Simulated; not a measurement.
# O8K4As4Ni, PBE +U: a self-consistent calculation at fixed positions

Program: an electronic-structure code (development build), plane waves with its own PAW datasets. The cell is a crystal's, with a point defect. It was generated, and needn't be a real material.

## Input

Lengths are in Å, energies in eV and positions fractional. Keys for the starting density, mixing and convergence are left out.

```yaml
crystal:
  lattice:
    - [7.650187, 0.023298, 0.3137]
    - [0.02437, 7.771762, 0.24771]
    - [0.236526, 0.178553, 5.471723]
  atoms:
    - { symbol: O, position: [0.294946, 0.059111, 0.210721] }
    - { symbol: O, position: [0.710195, 0.963386, 0.712134] }
    - { symbol: O, position: [0.283179, 0.450775, 0.764253] }
    - { symbol: O, position: [0.728428, 0.564394, 0.243541] }
    - { symbol: K, position: [0.357496, 0.42561, 0.236673] }
    - { symbol: K, position: [0.627847, 0.610139, 0.742098] }
    - { symbol: K, position: [0.371914, 0.098722, 0.720707] }
    - { symbol: K, position: [0.630379, 0.898522, 0.244581] }
    - { symbol: O, position: [0.273783, 0.751243, 0.976305] }
    - { symbol: O, position: [0.746743, 0.242533, 0.515368] }
    - { symbol: O, position: [0.731597, 0.273973, 0.011727] }
    - { symbol: O, position: [0.259614, 0.755978, 0.491826] }
    - { symbol: As, position: [0.142085, 0.875265, 0.262642] }
    - { symbol: As, position: [0.855572, 0.110783, 0.763073] }
    - { symbol: As, position: [0.123293, 0.624068, 0.748969] }
    - { symbol: As, position: [0.835867, 0.388761, 0.232832] }
    - { symbol: Ni, position: [0.008899, 0.137607, 0.317139], spin: 2.0 }
kpoints:
  mp_grid: { grid: [3, 3, 4], shift: [0.0, 0.5, 0.0] }
magnetization:
  spin_polarized: true
scf:
  occupations: { method: fermi_dirac }
hamiltonian:
  pseudopotentials: { kind: paw }
  xc: pbe
  hubbard:
    sites: [{ species: Ni, l: d, u_eff: 6.15 }]
    projectors: all-electron-ortho-atomic
basis:
  ecutwfc: 420
```

## Result

- Free energy: -35953.0154 eV per cell, -2114.8833 eV per atom (its zero depends on the PAW datasets)
- Energy extrapolated to zero smearing: -35952.9787 eV per cell
- Valence electrons: 162
- k-points at the start of the run: 19
- Spin: collinear
- Total spin moment of the cell: about 0.2 μB

Electrons near each atom are the smooth valence density's integral over a sphere (radii in Å: O 0.95, K 1.40, As 1.40, Ni 1.38). The spheres may overlap, only waves up to 11 Å⁻¹ are summed, and the values aren't ionic charges. The spin moments are the program's own, from other spheres that don't overlap.

| Atom | Electrons | Spin moment, μB |
|---|---|---|
| O 1 | 5.61 | -0.03 |
| O 2 | 5.77 | -0.03 |
| O 3 | 5.61 | 0.00 |
| O 4 | 5.85 | -0.01 |
| K 5 | 7.83 | 0.00 |
| K 6 | 7.83 | 0.00 |
| K 7 | 7.84 | 0.00 |
| K 8 | 7.83 | 0.00 |
| O 9 | 5.54 | -0.06 |
| O 10 | 5.68 | -0.01 |
| O 11 | 5.69 | -0.04 |
| O 12 | 5.71 | -0.02 |
| As 13 | 14.71 | -0.02 |
| As 14 | 15.00 | -0.01 |
| As 15 | 14.37 | 0.00 |
| As 16 | 15.71 | 0.00 |
| Ni 17 | 17.47 | 0.85 |

Eigenvalues of the Hubbard occupation matrices (spin up; spin down):

- Ni 17 3d: 0.95 0.97 0.99 0.99 0.99; 0.11 0.94 0.96 0.98 0.98

Long-wave Fourier components of the smooth valence density, as its integral over the cell times exp(-iG·r), in electrons:

| h k l | d, Å | Re | Im |
|---|---|---|---|
| 0 1 0 | 7.760 | 10.7 | -9.99 |
| 1 0 0 | 7.630 | 22.7 | 1.03 |
| 0 0 1 | 5.449 | -5.33 | -14.2 |
| 1 1 0 | 5.446 | 39.0 | -12.3 |
| 1 -1 0 | 5.435 | -19.4 | 9.60 |
| 1 0 1 | 4.621 | -6.83 | -12.2 |
| 0 1 1 | 4.600 | -18.2 | -4.77 |
| 0 1 -1 | 4.331 | 2.01 | 9.20 |
| 1 0 -1 | 4.268 | -5.95 | 13.4 |
| 1 1 1 | 4.071 | -44.6 | -6.79 |
| 0 2 0 | 3.880 | 6.42 | -16.3 |
| 1 -1 1 | 3.877 | -24.4 | -14.8 |
| 1 -1 -1 | 3.820 | 15.6 | 5.59 |
| 2 0 0 | 3.815 | -35.4 | -1.39 |

This state isn't known to be the ground state.
